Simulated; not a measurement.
# Cu4O4K4, PBE +U: a self-consistent calculation at fixed positions

Program: an electronic-structure code (development build), plane waves with its own PAW datasets. The cell matches entry 1536952 of the Crystallography Open Database, at 0.995 times its volume per atom.

## Input

Lengths are in Å, energies in eV and positions fractional. Keys for the starting density, mixing and convergence are left out.

```yaml
crystal:
  lattice:
    - [-4.66719439, 4.66719439, 2.71545856]
    - [4.66719439, -4.66719439, 2.71545856]
    - [4.66719439, 4.66719439, -2.71545856]
  atoms:
    - { symbol: Cu, position: [0.1398, 0.1398, 0.2796] }
    - { symbol: Cu, position: [0.1398, 0.8602, 0.0] }
    - { symbol: Cu, position: [0.8602, 0.8602, 0.7204] }
    - { symbol: Cu, position: [0.8602, 0.1398, 0.0] }
    - { symbol: O, position: [0.0, 0.2788, 0.2788] }
    - { symbol: O, position: [0.2788, 0.0, 0.2788] }
    - { symbol: O, position: [0.0, 0.7212, 0.7212] }
    - { symbol: O, position: [0.7212, 0.0, 0.7212] }
    - { symbol: K, position: [0.5, 0.1866, 0.6866] }
    - { symbol: K, position: [0.1866, 0.5, 0.6866] }
    - { symbol: K, position: [0.5, 0.8134, 0.3134] }
    - { symbol: K, position: [0.8134, 0.5, 0.3134] }
kpoints:
  mp_grid: { grid: [4, 4, 3], shift: [0.0, 0.0, 0.0] }
magnetization:
  spin_polarized: true
scf:
  occupations: { method: fermi_dirac }
hamiltonian:
  pseudopotentials: { kind: paw }
  xc: pbe
  hubbard:
    projectors: all-electron-ortho-atomic
    sites: [{ species: Cu, l: d, u_eff: 6.41 }]
basis:
  ecutwfc: 420
```

## Result

- Free energy: -34920.1055 eV per cell, -2910.0088 eV per atom (its zero depends on the PAW datasets)
- Energy extrapolated to zero smearing: -34920.1055 eV per cell
- Valence electrons: 136
- k-points at the start of the run: 17
- Spin: collinear, with every site's spin moment under 0.01 μB

Electrons near each atom are the smooth valence density's integral over a sphere (radii in Å: Cu 1.40, O 0.95, K 1.40). The spheres may overlap, only waves up to 11 Å⁻¹ are summed, and the values aren't ionic charges.

| Atom | Electrons |
|---|---|
| Cu 1 | 19.13 |
| Cu 2 | 19.13 |
| Cu 3 | 19.13 |
| Cu 4 | 19.13 |
| O 5 | 5.65 |
| O 6 | 5.65 |
| O 7 | 5.65 |
| O 8 | 5.65 |
| K 9 | 7.84 |
| K 10 | 7.84 |
| K 11 | 7.84 |
| K 12 | 7.84 |

Long-wave Fourier components of the smooth valence density, as the integral over the cell of the density times exp(-iG·r), in electrons:

| h k l | d, Å | Re | Im |
|---|---|---|---|
| 0 0 1 | 6.600 | 12.9 | 0.00 |
| 1 -1 0 | 6.600 | 12.9 | 0.00 |
| 0 1 0 | 4.694 | 43.8 | 0.00 |
| 0 1 -1 | 4.694 | 43.8 | 0.00 |
| 1 0 0 | 4.694 | 43.8 | 0.00 |
| 1 0 -1 | 4.694 | 43.8 | 0.00 |
| 1 -1 1 | 4.667 | -7.69 | 0.00 |
| 1 -1 -1 | 4.667 | -7.69 | 0.00 |
| 0 1 1 | 3.310 | -5.88 | 0.00 |
| 0 1 -2 | 3.310 | -5.88 | 0.00 |
| 1 0 1 | 3.310 | -5.88 | 0.00 |
| 1 0 -2 | 3.310 | -5.88 | 0.00 |
| 1 -2 0 | 3.310 | -5.88 | 0.00 |
| 1 -2 1 | 3.310 | -5.88 | 0.00 |

This state isn't known to be the ground state.
